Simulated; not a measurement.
# CoCl2, r2SCANh: a self-consistent calculation at fixed positions

Program: an electronic-structure code (development build), plane waves with its own PAW datasets. The cell is a known structure type with other elements put in, at an estimated volume. It was generated, and needn't be a real material.

## Input

Lengths are in Å, energies in eV and positions fractional. Keys for the starting density, mixing and convergence are left out.

```yaml
crystal:
  lattice:
    - [3.62374664, 0.0, 0.0]
    - [-1.81187382, 3.13825701, 0.0]
    - [0.0, -2.09216764, 5.87898879]
  atoms:
    - { symbol: Co, position: [0.0, 0.0, 0.0], spin: 3.0 }
    - { symbol: Cl, position: [0.58763, 0.17527, 0.7629] }
    - { symbol: Cl, position: [0.41237, 0.82473, 0.2371] }
kpoints:
  mp_grid: { grid: [4, 4, 2], shift: [0, 0, 0] }
magnetization:
  spin_polarized: true
scf:
  occupations: { method: fermi_dirac }
hamiltonian:
  pseudopotentials: { kind: paw }
  xc: r2scanh
basis:
  ecutwfc: 500
```

## Result

The hybrid ran on the mesh above. Its free energy and density were then corrected to a 6×6×3 mesh, by adding the change that an r2SCAN run showed between the two meshes.

- Free energy: -7300.7818 eV per cell, -2433.5939 eV per atom (its zero depends on the PAW datasets)
- Valence electrons: 31
- k-points at the start of the run: 14
- Spin: collinear
- Total spin moment of the cell: about 3.0 μB

Electrons near each atom are the smooth valence density's integral over a sphere (radii in Å: Co 1.39, Cl 1.28). The spheres may overlap, only waves up to 11 Å⁻¹ are summed, and the values aren't ionic charges. The spin moments are the program's own, from other spheres that don't overlap.

| Atom | Electrons | Spin moment, μB |
|---|---|---|
| Co 1 | 15.88 | 2.70 |
| Cl 2 | 6.26 | 0.11 |
| Cl 3 | 6.26 | 0.11 |

Long-wave Fourier components of the smooth valence density, as its integral over the cell times exp(-iG·r), in electrons:

| h k l | d, Å | Re | Im |
|---|---|---|---|
| 0 0 1 | 5.879 | 16.2 | 0.00 |
| 1 0 0 | 3.090 | 6.34 | 0.00 |
| 0 1 -1 | 3.090 | 6.34 | 0.00 |
| 1 -1 0 | 3.090 | 6.34 | 0.00 |
| 1 0 -1 | 2.957 | 15.4 | 0.00 |
| 0 1 0 | 2.957 | 15.4 | 0.00 |
| 1 -1 1 | 2.957 | 15.4 | 0.00 |
| 0 0 2 | 2.939 | 5.64 | 0.00 |
| 1 0 1 | 2.557 | 8.18 | 0.00 |
| 1 -1 -1 | 2.557 | 8.18 | 0.00 |
| 0 1 -2 | 2.557 | 8.18 | 0.00 |
| 0 1 1 | 2.345 | 14.9 | 0.00 |
| 1 0 -2 | 2.345 | 14.9 | 0.00 |
| 1 -1 2 | 2.345 | 14.9 | 0.00 |

This state isn't known to be the ground state.
